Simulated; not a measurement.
# H4PdK2, r2SCAN: a self-consistent calculation at fixed positions

Program: an electronic-structure code (development build), plane waves with its own PAW datasets. The cell is a known structure type with other elements put in, then strained and with its atoms displaced. It was generated, and needn't be a real material.

## Input

Lengths are in Å, energies in eV and positions fractional. Keys for the starting density, mixing and convergence are left out.

```yaml
crystal:
  lattice:
    - [-2.872169, 2.806161, 3.697374]
    - [3.106456, -2.938209, 3.981283]
    - [2.826506, 2.892546, -3.79971]
  atoms:
    - { symbol: H, position: [0.22506, 0.226543, 0.436771] }
    - { symbol: H, position: [0.255719, 0.800468, 0.002606] }
    - { symbol: H, position: [0.727516, 0.765129, 0.539558] }
    - { symbol: H, position: [0.790871, 0.198545, 0.974938] }
    - { symbol: Pd, position: [0.002517, 0.99818, 0.033289] }
    - { symbol: K, position: [0.775226, 0.266534, 0.479549] }
    - { symbol: K, position: [0.214304, 0.730236, 0.454028] }
kpoints:
  mp_grid: { grid: [4, 4, 5], shift: [0.0, 0.0, 0.0] }
magnetization:
  spin_polarized: false
scf:
  occupations: { method: fermi_dirac, width: 0.1193 }
  lower_state_search: "off"
hamiltonian:
  pseudopotentials: { kind: paw }
  xc: r2scan
basis:
  ecutwfc: 500
```

## Result

- Free energy: -10135.9227 eV per cell, -1447.9890 eV per atom (its zero depends on the PAW datasets)
- Energy extrapolated to zero smearing: -10135.9227 eV per cell
- Valence electrons: 40
- k-points at the start of the run: 42
- Spin: not polarised

Electrons near each atom are the smooth valence density's integral over a sphere (radii in Å: H 0.66, Pd 1.40, K 1.40). The spheres may overlap, only waves up to 11 Å⁻¹ are summed, and the values aren't ionic charges.

| Atom | Electrons |
|---|---|
| H 1 | 0.67 |
| H 2 | 0.61 |
| H 3 | 0.59 |
| H 4 | 0.64 |
| Pd 5 | 17.36 |
| K 6 | 7.84 |
| K 7 | 7.84 |

Long-wave Fourier components of the smooth valence density, as the integral over the cell of the density times exp(-iG·r), in electrons:

| h k l | d, Å | Re | Im |
|---|---|---|---|
| 0 1 0 | 4.831 | 14.4 | 0.21 |
| 0 1 -1 | 4.649 | 15.8 | 3.13 |
| 1 0 -1 | 4.556 | 14.0 | 3.01 |
| 1 0 0 | 4.498 | 17.4 | -0.19 |
| 1 -1 0 | 4.135 | 1.63 | -0.21 |
| 0 0 1 | 4.077 | 1.52 | -5.59 |
| 1 1 -1 | 3.832 | 5.11 | 4.55 |
| 1 -1 -1 | 2.962 | 18.6 | 0.49 |
| 0 2 -1 | 2.910 | 20.7 | 0.81 |
| 1 -1 1 | 2.848 | 17.4 | -0.58 |
| 1 1 0 | 2.817 | 20.0 | -0.13 |
| 1 1 -2 | 2.769 | 18.7 | 0.60 |
| 2 0 -1 | 2.721 | 19.2 | 1.35 |
| 1 -2 0 | 2.555 | 9.72 | -0.19 |

This state isn't known to be the ground state.
